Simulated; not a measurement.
# Mn6Ge6Zr, r2SCAN: a self-consistent calculation at fixed positions

Program: an electronic-structure code (development build), plane waves with its own PAW datasets. The cell matches entry 1521308 of the Crystallography Open Database, at 1.033 times its volume per atom.

## Input

Lengths are in Å, energies in eV and positions fractional. Keys for the starting density, mixing and convergence are left out.

```yaml
crystal:
  lattice:
    - [2.599303, 4.502123, 0.0]
    - [-2.599303, 4.502123, 0.0]
    - [0.0, 0.0, 8.193215]
  atoms:
    - { symbol: Mn, position: [0.5, 0.5, 0.252] }
    - { symbol: Mn, position: [0.5, 0.0, 0.252] }
    - { symbol: Mn, position: [0.0, 0.5, 0.252] }
    - { symbol: Mn, position: [0.0, 0.5, 0.748] }
    - { symbol: Mn, position: [0.5, 0.0, 0.748] }
    - { symbol: Mn, position: [0.5, 0.5, 0.748] }
    - { symbol: Ge, position: [0.3333, 0.3334, 0.5] }
    - { symbol: Ge, position: [0.6666, 0.6667, 0.5] }
    - { symbol: Zr, position: [0.0, 0.0, 0.5] }
    - { symbol: Ge, position: [0.0, 0.0, 0.163] }
    - { symbol: Ge, position: [0.0, 0.0, 0.837] }
    - { symbol: Ge, position: [0.3333, 0.3334, 0.0] }
    - { symbol: Ge, position: [0.6666, 0.6667, 0.0] }
kpoints:
  mp_grid: { grid: [4, 4, 3], shift: [0.0, 0.0, 0.5] }
magnetization:
  spin_polarized: false
scf:
  occupations: { method: fermi_dirac }
  lower_state_search: "off"
hamiltonian:
  pseudopotentials: { kind: paw }
  xc: r2scan
basis:
  ecutwfc: 500
```

## Result

- Free energy: -53434.8258 eV per cell, -4110.3712 eV per atom (its zero depends on the PAW datasets)
- Energy extrapolated to zero smearing: -53434.4608 eV per cell
- Valence electrons: 186
- k-points at the start of the run: 14
- Spin: not polarised

Electrons near each atom are the smooth valence density's integral over a sphere (radii in Å: Mn 1.40, Ge 1.40, Zr 1.40). The spheres may overlap, only waves up to 11 Å⁻¹ are summed, and the values aren't ionic charges.

| Atom | Electrons |
|---|---|
| Mn 1 | 14.78 |
| Mn 2 | 14.78 |
| Mn 3 | 14.78 |
| Mn 4 | 14.78 |
| Mn 5 | 14.78 |
| Mn 6 | 14.78 |
| Ge 7 | 13.26 |
| Ge 8 | 13.26 |
| Zr 9 | 9.92 |
| Ge 10 | 12.99 |
| Ge 11 | 12.99 |
| Ge 12 | 13.05 |
| Ge 13 | 13.05 |

Long-wave Fourier components of the smooth valence density, as its integral over the cell times exp(-iG·r), in electrons:

| h k l | d, Å | Re | Im |
|---|---|---|---|
| 0 0 1 | 8.193 | 1.90 | 0.00 |
| 0 1 0 | 4.502 | -16.8 | 0.01 |
| 1 0 0 | 4.502 | -16.8 | -0.01 |
| 1 1 0 | 4.502 | -16.7 | 0.00 |
| 0 0 2 | 4.097 | -30.7 | 0.00 |
| 0 1 1 | 3.946 | 4.16 | 0.00 |
| 0 1 -1 | 3.946 | 4.16 | 0.00 |
| 1 0 1 | 3.946 | 4.16 | 0.00 |
| 1 0 -1 | 3.946 | 4.16 | 0.00 |
| 1 1 1 | 3.946 | 4.16 | 0.00 |
| 1 1 -1 | 3.946 | 4.16 | 0.00 |
| 0 1 2 | 3.030 | -1.47 | 0.01 |
| 0 1 -2 | 3.030 | -1.47 | 0.01 |
| 1 0 2 | 3.030 | -1.47 | -0.01 |

This state isn't known to be the ground state.
